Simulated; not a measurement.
# Lu7Te2Pd2, PBE: a self-consistent calculation at fixed positions

Program: an electronic-structure code (development build), plane waves with its own PAW datasets. The cell is strained, with displaced atoms. It was generated, and needn't be a real material.

## Input

Lengths are in Å, energies in eV and positions fractional. Keys for the starting density, mixing and convergence are left out.

```yaml
crystal:
  lattice:
    - [-1.812346, 7.681813, 4.785235]
    - [3.951748, 0.03726, 0.074546]
    - [1.958064, 7.65987, -4.690055]
  atoms:
    - { symbol: Lu, position: [0.00998, 0.995467, 0.999751] }
    - { symbol: Te, position: [0.262536, 0.755377, 0.737862] }
    - { symbol: Lu, position: [0.910768, 0.270562, 0.37832] }
    - { symbol: Lu, position: [0.6211, 0.260389, 0.094407] }
    - { symbol: Pd, position: [0.693582, 0.93067, 0.827282] }
    - { symbol: Pd, position: [0.177689, 0.937733, 0.30358] }
    - { symbol: Lu, position: [0.3157, 0.631088, 0.054262] }
    - { symbol: Lu, position: [0.947012, 0.63331, 0.691093] }
    - { symbol: Lu, position: [0.289929, 0.416659, 0.45162] }
    - { symbol: Lu, position: [0.543657, 0.405708, 0.720496] }
    - { symbol: Te, position: [0.663471, 0.661814, 0.33893] }
kpoints:
  mp_grid: { grid: [3, 5, 3], shift: [0.5, 0.0, 0.0] }
magnetization:
  spin_polarized: false
scf:
  occupations: { method: fermi_dirac }
  lower_state_search: "off"
hamiltonian:
  pseudopotentials: { kind: paw }
  xc: pbe
basis:
  ecutwfc: 420
```

## Result

- Free energy: -131041.3287 eV per cell, -11912.8481 eV per atom (its zero depends on the PAW datasets)
- Energy extrapolated to zero smearing: -131041.1837 eV per cell
- Valence electrons: 243
- k-points at the start of the run: 23
- Spin: not polarised

Electrons near each atom are the smooth valence density's integral over a sphere (radii in Å: Lu 1.40, Te 1.40, Pd 1.40). The spheres may overlap, only waves up to 11 Å⁻¹ are summed, and the values aren't ionic charges.

| Atom | Electrons |
|---|---|
| Lu 1 | 22.74 |
| Te 2 | 14.28 |
| Lu 3 | 22.78 |
| Lu 4 | 22.78 |
| Pd 5 | 17.37 |
| Pd 6 | 17.37 |
| Lu 7 | 22.87 |
| Lu 8 | 22.84 |
| Lu 9 | 22.86 |
| Lu 10 | 22.86 |
| Te 11 | 14.27 |

Long-wave Fourier components of the smooth valence density, as its integral over the cell times exp(-iG·r), in electrons:

| h k l | d, Å | Re | Im |
|---|---|---|---|
| 1 0 0 | 8.147 | 3.47 | -4.42 |
| 0 0 1 | 8.061 | 6.34 | 1.92 |
| 1 0 1 | 7.669 | -26.0 | -0.46 |
| 1 0 -1 | 4.772 | 0.29 | 13.8 |
| 2 0 1 | 4.529 | 5.92 | 1.38 |
| 1 0 2 | 4.485 | 4.55 | -4.85 |
| 2 0 0 | 4.074 | -5.34 | -7.21 |
| 0 0 2 | 4.030 | -8.85 | 8.83 |
| 0 1 1 | 3.842 | 7.73 | 1.29 |
| 2 0 2 | 3.835 | -9.08 | -0.51 |
| 1 -1 0 | 3.807 | 7.26 | -2.30 |
| 0 1 0 | 3.699 | -23.6 | 1.74 |
| 1 -1 -1 | 3.602 | -23.9 | -0.34 |
| 1 1 1 | 3.361 | 8.03 | 0.51 |

This state isn't known to be the ground state.
